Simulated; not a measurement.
# Ba2B2O6Mg, PBE with spin-orbit coupling: a self-consistent calculation at fixed positions

Program: an electronic-structure code (development build), plane waves with its own PAW datasets. The cell is strained, with displaced atoms. It was generated, and needn't be a real material.

## Input

Lengths are in Å, energies in eV and positions fractional. Keys for the starting density, mixing and convergence are left out.

```yaml
crystal:
  lattice:
    - [2.586, 4.491361, 0.029603]
    - [-2.61942, 4.510656, -0.003536]
    - [0.045295, -2.985161, 5.328697]
  atoms:
    - { symbol: Ba, position: [0.226091, 0.218839, 0.675527] }
    - { symbol: Ba, position: [0.771427, 0.770458, 0.327957] }
    - { symbol: B, position: [0.4117, 0.408759, 0.227846] }
    - { symbol: B, position: [0.591658, 0.590154, 0.771158] }
    - { symbol: O, position: [0.2546, 0.700672, 0.220345] }
    - { symbol: O, position: [0.258464, 0.259992, 0.230351] }
    - { symbol: O, position: [0.699195, 0.262552, 0.223606] }
    - { symbol: O, position: [0.735506, 0.286517, 0.767888] }
    - { symbol: O, position: [0.295252, 0.745984, 0.771592] }
    - { symbol: O, position: [0.735099, 0.742875, 0.770601] }
    - { symbol: Mg, position: [0.996905, 0.003565, 0.004387] }
kpoints:
  mp_grid: { grid: [4, 4, 4], shift: [0.5, 0.0, 0.0] }
magnetization:
  noncollinear: true
  spin_orbit: true
scf:
  occupations: { method: fermi_dirac }
hamiltonian:
  pseudopotentials: { kind: paw_fr }
  xc: pbe
basis:
  ecutwfc: 420
```

## Result

- Free energy: -17563.4660 eV per cell, -1596.6787 eV per atom (its zero depends on the PAW datasets)
- Energy extrapolated to zero smearing: -17563.4660 eV per cell
- Valence electrons: 72
- k-points at the start of the run: 32
- Spin: spinor wavefunctions, with every site's spin moment under 0.01 μB

Electrons near each atom are the smooth valence density's integral over a sphere (radii in Å: Ba 1.40, B 1.15, O 0.95, Mg 1.40). The spheres may overlap, only waves up to 11 Å⁻¹ are summed, and the values aren't ionic charges.

| Atom | Electrons |
|---|---|
| Ba 1 | 7.48 |
| Ba 2 | 7.48 |
| B 3 | 6.05 |
| B 4 | 5.85 |
| O 5 | 5.96 |
| O 6 | 5.93 |
| O 7 | 5.99 |
| O 8 | 5.92 |
| O 9 | 5.95 |
| O 10 | 5.95 |
| Mg 11 | 9.76 |

Long-wave Fourier components of the smooth valence density, as the integral over the cell of the density times exp(-iG·r), in electrons:

| h k l | d, Å | Re | Im |
|---|---|---|---|
| 0 0 1 | 5.337 | 7.67 | -0.08 |
| 0 1 0 | 4.341 | 2.93 | -0.23 |
| 1 0 0 | 4.340 | 2.07 | 0.09 |
| 1 1 -1 | 4.326 | 2.66 | 0.28 |
| 0 1 -1 | 3.950 | 9.53 | -0.92 |
| 1 1 0 | 3.933 | 9.32 | 0.08 |
| 1 0 -1 | 3.894 | 9.61 | 0.31 |
| 1 0 1 | 3.009 | 1.25 | -0.56 |
| 0 1 1 | 2.985 | 1.19 | 0.62 |
| 1 1 -2 | 2.982 | 1.29 | 1.27 |
| 0 0 2 | 2.668 | -22.6 | -1.12 |
| 0 1 -2 | 2.623 | 17.4 | 0.24 |
| 1 1 1 | 2.616 | 18.3 | 0.21 |
| 1 2 -1 | 2.608 | 6.05 | -0.62 |

This state isn't known to be the ground state.
